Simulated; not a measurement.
# Er2IIn, a composed functional: a self-consistent calculation at fixed positions

Program: an electronic-structure code (development build), plane waves with its own PAW datasets. The cell is a known structure type with other elements put in, then strained and with its atoms displaced. It was generated, and needn't be a real material.

## Input

Lengths are in Å, energies in eV and positions fractional. Keys for the starting density, mixing and convergence are left out.

```yaml
crystal:
  lattice:
    - [3.895126, -0.157403, 0.049151]
    - [-0.157403, 3.906561, 0.073554]
    - [0.107044, 0.160189, 8.098155]
  atoms:
    - { symbol: Er, position: [0.527691, 0.451195, 0.225068] }
    - { symbol: Er, position: [0.492623, 0.51049, 0.776799] }
    - { symbol: I, position: [0.989097, 0.021359, 0.991965] }
    - { symbol: In, position: [0.006341, 0.032487, 0.508405] }
kpoints:
  mp_grid: { grid: [5, 5, 3], shift: [0.0, 0.0, 0.0] }
magnetization:
  spin_polarized: false
scf:
  occupations: { method: fermi_dirac }
  lower_state_search: "off"
hamiltonian:
  pseudopotentials: { kind: paw }
  xc: { exchange: pbe, correlation: lyp }
basis:
  ecutwfc: 420
```

## Result

- Free energy: -37257.9158 eV per cell, -9314.4789 eV per atom (its zero depends on the PAW datasets)
- Energy extrapolated to zero smearing: -37257.3635 eV per cell
- Valence electrons: 74
- k-points at the start of the run: 38
- Spin: not polarised

Electrons near each atom are the smooth valence density's integral over a sphere (radii in Å: Er 1.40, I 1.40, In 1.40). The spheres may overlap, only waves up to 11 Å⁻¹ are summed, and the values aren't ionic charges.

| Atom | Electrons |
|---|---|
| Er 1 | 20.01 |
| Er 2 | 20.03 |
| I 3 | 15.23 |
| In 4 | 11.44 |

Long-wave Fourier components of the smooth valence density, as its integral over the cell times exp(-iG·r), in electrons:

| h k l | d, Å | Re | Im |
|---|---|---|---|
| 0 0 1 | 8.091 | 10.2 | 1.38 |
| 0 0 2 | 4.046 | -10.6 | 0.65 |
| 0 1 0 | 3.895 | -11.6 | -7.52 |
| 1 0 0 | 3.885 | -11.8 | 2.60 |
| 0 1 1 | 3.566 | -7.90 | -0.04 |
| 1 0 1 | 3.541 | 1.08 | 2.28 |
| 1 0 -1 | 3.464 | -5.78 | 0.63 |
| 0 1 -1 | 3.455 | 3.43 | -0.70 |
| 1 -1 0 | 2.869 | 43.4 | -1.82 |
| 0 1 2 | 2.864 | 41.1 | 0.16 |
| 1 0 2 | 2.842 | 44.1 | -1.49 |
| 1 0 -2 | 2.763 | 41.3 | -1.15 |
| 0 1 -2 | 2.751 | 43.0 | 0.75 |
| 1 -1 -1 | 2.712 | 14.4 | -2.24 |

This state isn't known to be the ground state.
